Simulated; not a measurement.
# VN, a composed functional: a self-consistent calculation at fixed positions

Program: an electronic-structure code (development build), plane waves with its own PAW datasets. The cell is a known structure type with other elements put in, at an estimated volume. It was generated, and needn't be a real material.

## Input

Lengths are in Å, energies in eV and positions fractional. Keys for the starting density, mixing and convergence are left out.

```yaml
crystal:
  lattice:
    - [0.0, 2.120888, 2.120888]
    - [2.120888, 0.0, 2.120888]
    - [2.120888, 2.120888, 0.0]
  atoms:
    - { symbol: V, position: [0.5, 0.5, 0.5], spin: 2.0 }
    - { symbol: "N", position: [0.0, 0.0, 0.0] }
kpoints:
  mp_grid: { grid: [7, 7, 7], shift: [0, 0, 0] }
magnetization:
  spin_polarized: true
scf:
  occupations: { method: fermi_dirac }
hamiltonian:
  pseudopotentials: { kind: paw }
  xc:
    exchange: pbe
    correlation: pbe
    exx: { coeff: 0.117, omega: 0.291 }
basis:
  ecutwfc: 420
```

## Result

- Free energy: -3297.4152 eV per cell, -1648.7076 eV per atom (its zero depends on the PAW datasets)
- Energy extrapolated to zero smearing: -3297.3887 eV per cell
- Valence electrons: 18
- k-points at the start of the run: 20
- Spin: collinear, with every site's spin moment under 0.01 μB

Electrons near each atom are the smooth valence density's integral over a sphere (radii in Å: V 1.40, N 1.02). The spheres may overlap, only waves up to 11 Å⁻¹ are summed, and the values aren't ionic charges.

| Atom | Electrons |
|---|---|
| V 1 | 12.66 |
| N 2 | 4.98 |

Long-wave Fourier components of the smooth valence density, as its integral over the cell times exp(-iG·r), in electrons:

| h k l | d, Å | Re | Im |
|---|---|---|---|
| 0 0 1 | 2.449 | -4.22 | 0.00 |
| 0 1 0 | 2.449 | -4.22 | 0.00 |
| 1 0 0 | 2.449 | -4.22 | 0.00 |
| 1 1 1 | 2.449 | -4.22 | 0.00 |
| 0 1 1 | 2.121 | 8.32 | 0.00 |
| 1 0 1 | 2.121 | 8.32 | 0.00 |
| 1 1 0 | 2.121 | 8.32 | 0.00 |
| 0 1 -1 | 1.500 | 4.73 | 0.00 |
| 1 0 -1 | 1.500 | 4.73 | 0.00 |
| 1 1 2 | 1.500 | 4.73 | 0.00 |
| 1 2 1 | 1.500 | 4.73 | 0.00 |
| 1 -1 0 | 1.500 | 4.73 | 0.00 |
| 2 1 1 | 1.500 | 4.73 | 0.00 |
| 0 1 2 | 1.279 | -2.08 | 0.00 |

A later search on this cell and these settings reached a state 28 meV per atom lower, so the state above isn't the ground state.
